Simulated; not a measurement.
# Mn10C4, PBE: a self-consistent calculation at fixed positions

Program: an electronic-structure code (development build), plane waves with its own PAW datasets. The cell is strained, with displaced atoms. It was generated, and needn't be a real material.

## Input

Lengths are in Å, energies in eV and positions fractional. Keys for the starting density, mixing and convergence are left out.

```yaml
crystal:
  lattice:
    - [0.07977, 4.602437, -0.031596]
    - [5.777992, -2.199711, -0.150948]
    - [0.826745, 0.046702, -5.082914]
  atoms:
    - { symbol: Mn, position: [0.179862, 0.165331, 0.518383] }
    - { symbol: Mn, position: [0.991676, 0.793769, 0.936507] }
    - { symbol: Mn, position: [0.809034, 0.799947, 0.443585] }
    - { symbol: Mn, position: [0.008939, 0.168544, 0.099524] }
    - { symbol: Mn, position: [0.822756, 0.418583, 0.721059] }
    - { symbol: Mn, position: [0.37237, 0.512502, 0.80813] }
    - { symbol: Mn, position: [0.176839, 0.553668, 0.288594] }
    - { symbol: Mn, position: [0.623215, 0.456481, 0.172935] }
    - { symbol: Mn, position: [0.601452, 0.001511, 0.734489] }
    - { symbol: Mn, position: [0.421165, 0.010738, 0.241643] }
    - { symbol: C, position: [0.435351, 0.238012, 0.948086] }
    - { symbol: C, position: [0.184469, 0.75955, 0.529376] }
    - { symbol: C, position: [0.598259, 0.774944, 0.063243] }
    - { symbol: C, position: [0.826195, 0.213279, 0.481162] }
kpoints:
  mp_grid: { grid: [4, 3, 4], shift: [0.5, 0.5, 0.0] }
magnetization:
  spin_polarized: false
scf:
  occupations: { method: fermi_dirac }
  lower_state_search: "off"
hamiltonian:
  pseudopotentials: { kind: paw }
  xc: pbe
basis:
  ecutwfc: 420
```

## Result

- Free energy: -39988.9242 eV per cell, -2856.3517 eV per atom (its zero depends on the PAW datasets)
- Energy extrapolated to zero smearing: -39988.6295 eV per cell
- Valence electrons: 166
- k-points at the start of the run: 24
- Spin: not polarised

Electrons near each atom are the smooth valence density's integral over a sphere (radii in Å: Mn 1.40, C 1.06). The spheres may overlap, only waves up to 11 Å⁻¹ are summed, and the values aren't ionic charges.

| Atom | Electrons |
|---|---|
| Mn 1 | 15.49 |
| Mn 2 | 15.15 |
| Mn 3 | 15.23 |
| Mn 4 | 15.21 |
| Mn 5 | 15.46 |
| Mn 6 | 15.40 |
| Mn 7 | 15.31 |
| Mn 8 | 15.56 |
| Mn 9 | 15.66 |
| Mn 10 | 15.63 |
| C 11 | 4.23 |
| C 12 | 3.97 |
| C 13 | 3.99 |
| C 14 | 4.33 |

Long-wave Fourier components of the smooth valence density, as its integral over the cell times exp(-iG·r), in electrons:

| h k l | d, Å | Re | Im |
|---|---|---|---|
| 0 1 0 | 5.713 | -0.93 | -3.30 |
| 0 0 1 | 5.057 | 1.72 | -4.83 |
| 1 0 0 | 4.315 | 4.54 | 2.05 |
| 1 -1 0 | 4.221 | 7.20 | -1.56 |
| 0 1 1 | 4.200 | -6.81 | -2.76 |
| 0 1 -1 | 3.476 | -8.05 | 3.48 |
| 1 0 1 | 3.425 | -15.5 | -1.06 |
| 1 -1 -1 | 3.337 | 5.59 | -0.12 |
| 1 0 -1 | 3.156 | 7.44 | 3.29 |
| 1 -1 1 | 3.151 | -1.99 | -8.31 |
| 1 1 0 | 2.981 | -6.87 | 3.23 |
| 1 -2 0 | 2.889 | -8.92 | 0.20 |
| 0 2 0 | 2.857 | 16.6 | -2.21 |
| 1 1 1 | 2.763 | 10.6 | 5.70 |

This state isn't known to be the ground state.
